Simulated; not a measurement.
# V2H, a composed functional: a self-consistent calculation at fixed positions

Program: an electronic-structure code (development build), plane waves with its own PAW datasets. The cell matches entry 2300580 of the Crystallography Open Database, at 1.028 times its volume per atom.

## Input

Lengths are in Å, energies in eV and positions fractional. Keys for the starting density, mixing and convergence are left out.

```yaml
crystal:
  lattice:
    - [2.250446, 1.513753, 0.0]
    - [2.250446, -1.513753, 0.0]
    - [0.431389, 0.0, -4.480174]
  atoms:
    - { symbol: V, position: [0.0, 0.0, 0.0] }
    - { symbol: V, position: [0.5, 0.5, 0.5] }
    - { symbol: H, position: [0.75, 0.75, 0.75] }
kpoints:
  mp_grid: { grid: [7, 7, 4], shift: [0.5, 0.5, 0.0] }
magnetization:
  spin_polarized: false
scf:
  occupations: { method: methfessel_paxton, width: 0.0143 }
  lower_state_search: "off"
hamiltonian:
  pseudopotentials: { kind: paw }
  xc: { exchange: { rpbe: 0.41, pbe: 0.59 }, correlation: pbe }
basis:
  ecutwfc: 420
```

## Result

- Free energy: -5844.4779 eV per cell, -1948.1593 eV per atom (its zero depends on the PAW datasets)
- Energy extrapolated to zero smearing: -5844.4779 eV per cell
- Valence electrons: 27
- k-points at the start of the run: 60
- Spin: not polarised

Electrons near each atom are the smooth valence density's integral over a sphere (radii in Å: V 1.40, H 0.66). The spheres may overlap, only waves up to 11 Å⁻¹ are summed, and the values aren't ionic charges.

| Atom | Electrons |
|---|---|
| V 1 | 12.42 |
| V 2 | 12.42 |
| H 3 | 0.78 |

Long-wave Fourier components of the smooth valence density, as its integral over the cell times exp(-iG·r), in electrons:

| h k l | d, Å | Re | Im |
|---|---|---|---|
| 0 0 1 | 4.480 | 0.00 | 0.77 |
| 0 1 0 | 2.509 | 0.00 | 0.56 |
| 1 0 0 | 2.509 | 0.00 | 0.56 |
| 0 1 1 | 2.241 | 12.3 | 0.00 |
| 1 0 1 | 2.241 | 12.3 | 0.00 |
| 0 0 2 | 2.240 | 12.3 | 0.00 |
| 1 1 0 | 2.240 | 12.3 | 0.00 |
| 0 1 -1 | 2.140 | 12.7 | 0.00 |
| 1 0 -1 | 2.140 | 12.7 | 0.00 |
| 1 1 1 | 2.085 | 0.00 | -0.40 |
| 1 1 -1 | 1.931 | 0.00 | 0.40 |
| 0 1 2 | 1.717 | 0.00 | -0.32 |
| 1 0 2 | 1.717 | 0.00 | -0.32 |
| 1 1 2 | 1.666 | 9.15 | 0.00 |

This state isn't known to be the ground state.
